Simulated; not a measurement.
# Fe2O2, PBE +U: a self-consistent calculation at fixed positions

Program: an electronic-structure code (development build), plane waves with its own PAW datasets. The cell is a known structure type with other elements put in, at an estimated volume. It was generated, and needn't be a real material.

## Input

Lengths are in Å, energies in eV and positions fractional. Keys for the starting density, mixing and convergence are left out.

```yaml
crystal:
  lattice:
    - [4.43713885, 2.21856943, 2.21856943]
    - [2.21856943, 4.43713885, 2.21856943]
    - [2.21856943, 2.21856943, 4.43713885]
  symmetry: { detect: false, time_reversal: true }
  atoms:
    - { symbol: Fe, position: [0.0, 0.0, 0.0], spin: 4.0 }
    - { symbol: Fe, position: [0.5, 0.5, 0.5], spin: -4.0 }
    - { symbol: O, position: [0.25, 0.25, 0.25] }
    - { symbol: O, position: [0.75, 0.75, 0.75] }
kpoints:
  mp_grid: { grid: [7, 7, 7], shift: [0.0, 0.0, 0.0] }
magnetization:
  spin_polarized: true
scf:
  occupations: { method: fermi_dirac }
hamiltonian:
  pseudopotentials: { kind: paw }
  xc: pbe
  hubbard:
    projectors: all-electron-ortho-atomic
    sites: [{ species: Fe, l: d, u_eff: 5.13 }]
basis:
  ecutwfc: 420
```

## Result

- Free energy: -10091.7811 eV per cell, -2522.9453 eV per atom (its zero depends on the PAW datasets)
- Energy extrapolated to zero smearing: -10091.7811 eV per cell
- Valence electrons: 44
- k-points at the start of the run: 172
- Spin: collinear
- Total spin moment of the cell: about 0.0 μB

Electrons near each atom are the smooth valence density's integral over a sphere (radii in Å: Fe 1.40, O 0.95). The spheres may overlap, only waves up to 11 Å⁻¹ are summed, and the values aren't ionic charges. The spin moments are the program's own, from other spheres that don't overlap.

| Atom | Electrons | Spin moment, μB |
|---|---|---|
| Fe 1 | 15.23 | 3.50 |
| Fe 2 | 15.23 | -3.50 |
| O 3 | 5.67 | 0.00 |
| O 4 | 5.67 | 0.00 |

Long-wave Fourier components of the smooth valence density, as its integral over the cell times exp(-iG·r), in electrons:

| h k l | d, Å | Re | Im |
|---|---|---|---|
| 0 1 0 | 2.676 | 0.12 | 0.00 |
| 1 0 0 | 2.676 | -0.12 | 0.00 |
| 2 2 2 | 2.562 | 12.5 | 0.00 |
| 1 0 1 | 2.562 | 12.6 | 0.00 |
| 1 1 0 | 2.562 | 12.7 | 0.00 |
| 0 1 1 | 2.562 | 12.6 | 0.00 |
| 1 2 1 | 2.219 | 25.4 | 0.00 |
| 2 1 1 | 2.219 | 25.4 | 0.00 |
| 1 1 2 | 2.219 | 25.5 | 0.00 |
| 2 1 2 | 2.036 | 0.13 | 0.00 |
| 1 2 2 | 2.036 | -0.13 | 0.00 |
| 2 3 2 | 1.708 | 0.11 | 0.00 |
| 3 2 2 | 1.708 | -0.11 | 0.00 |
| 3 2 3 | 1.569 | 16.6 | 0.00 |

This state isn't known to be the ground state.
